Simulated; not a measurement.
# Ba2Sb2Li2, a composed functional: a self-consistent calculation at fixed positions

Program: an electronic-structure code (development build), plane waves with its own PAW datasets. The cell is strained, with displaced atoms. It was generated, and needn't be a real material.

## Input

Lengths are in Å, energies in eV and positions fractional. Keys for the starting density, mixing and convergence are left out.

```yaml
crystal:
  lattice:
    - [4.801497, -0.013793, -0.015986]
    - [-2.412693, 4.152632, 0.041798]
    - [-0.029419, 0.071835, 8.738265]
  atoms:
    - { symbol: Ba, position: [0.987055, 0.983037, 0.998145] }
    - { symbol: Ba, position: [0.026882, 0.013012, 0.468132] }
    - { symbol: Sb, position: [0.599079, 0.286558, 0.284562] }
    - { symbol: Sb, position: [0.339467, 0.695985, 0.735964] }
    - { symbol: Li, position: [0.328725, 0.656984, 0.271213] }
    - { symbol: Li, position: [0.694581, 0.29339, 0.749918] }
kpoints:
  mp_grid: { grid: [3, 3, 1], shift: [0, 0, 0] }
magnetization:
  spin_polarized: false
scf:
  occupations: { method: fermi_dirac }
hamiltonian:
  pseudopotentials: { kind: paw }
  xc: { exchange: pbe, correlation: pbe, exx: { coeff: 0.2 } }
basis:
  ecutwfc: 420
```

## Result

The hybrid ran on the mesh above. Its free energy and density were then corrected to a 4×4×2 mesh, by adding the change that a PBE run showed between the two meshes.

- Free energy: -25294.0874 eV per cell, -4215.6812 eV per atom (its zero depends on the PAW datasets)
- Valence electrons: 56
- k-points at the start of the run: 5
- Spin: not polarised

Electrons near each atom are the smooth valence density's integral over a sphere (radii in Å: Ba 1.40, Sb 1.40, Li 1.40). The spheres may overlap, only waves up to 11 Å⁻¹ are summed, and the values aren't ionic charges.

| Atom | Electrons |
|---|---|
| Ba 1 | 7.34 |
| Ba 2 | 7.47 |
| Sb 3 | 13.35 |
| Sb 4 | 13.23 |
| Li 5 | 2.78 |
| Li 6 | 2.79 |

Long-wave Fourier components of the smooth valence density, as the integral over the cell of the density times exp(-iG·r), in electrons:

| h k l | d, Å | Re | Im |
|---|---|---|---|
| 0 0 1 | 8.737 | -4.52 | -1.25 |
| 0 0 2 | 4.369 | -15.4 | 5.79 |
| 1 -1 0 | 4.165 | -3.29 | -1.56 |
| 0 1 0 | 4.145 | 2.68 | -0.50 |
| 1 0 0 | 4.145 | -6.22 | -3.32 |
| 1 -1 -1 | 3.780 | 16.6 | 5.67 |
| 0 1 1 | 3.769 | -15.5 | 0.56 |
| 1 0 1 | 3.748 | 13.6 | 3.01 |
| 1 0 -1 | 3.741 | -8.38 | -1.33 |
| 1 -1 1 | 3.740 | -13.2 | -2.74 |
| 0 1 -1 | 3.722 | 17.4 | 3.46 |
| 1 -1 -2 | 3.036 | 13.3 | -0.96 |
| 0 1 2 | 3.032 | 17.8 | 0.89 |
| 1 0 2 | 3.010 | 16.5 | 1.21 |

This state isn't known to be the ground state.
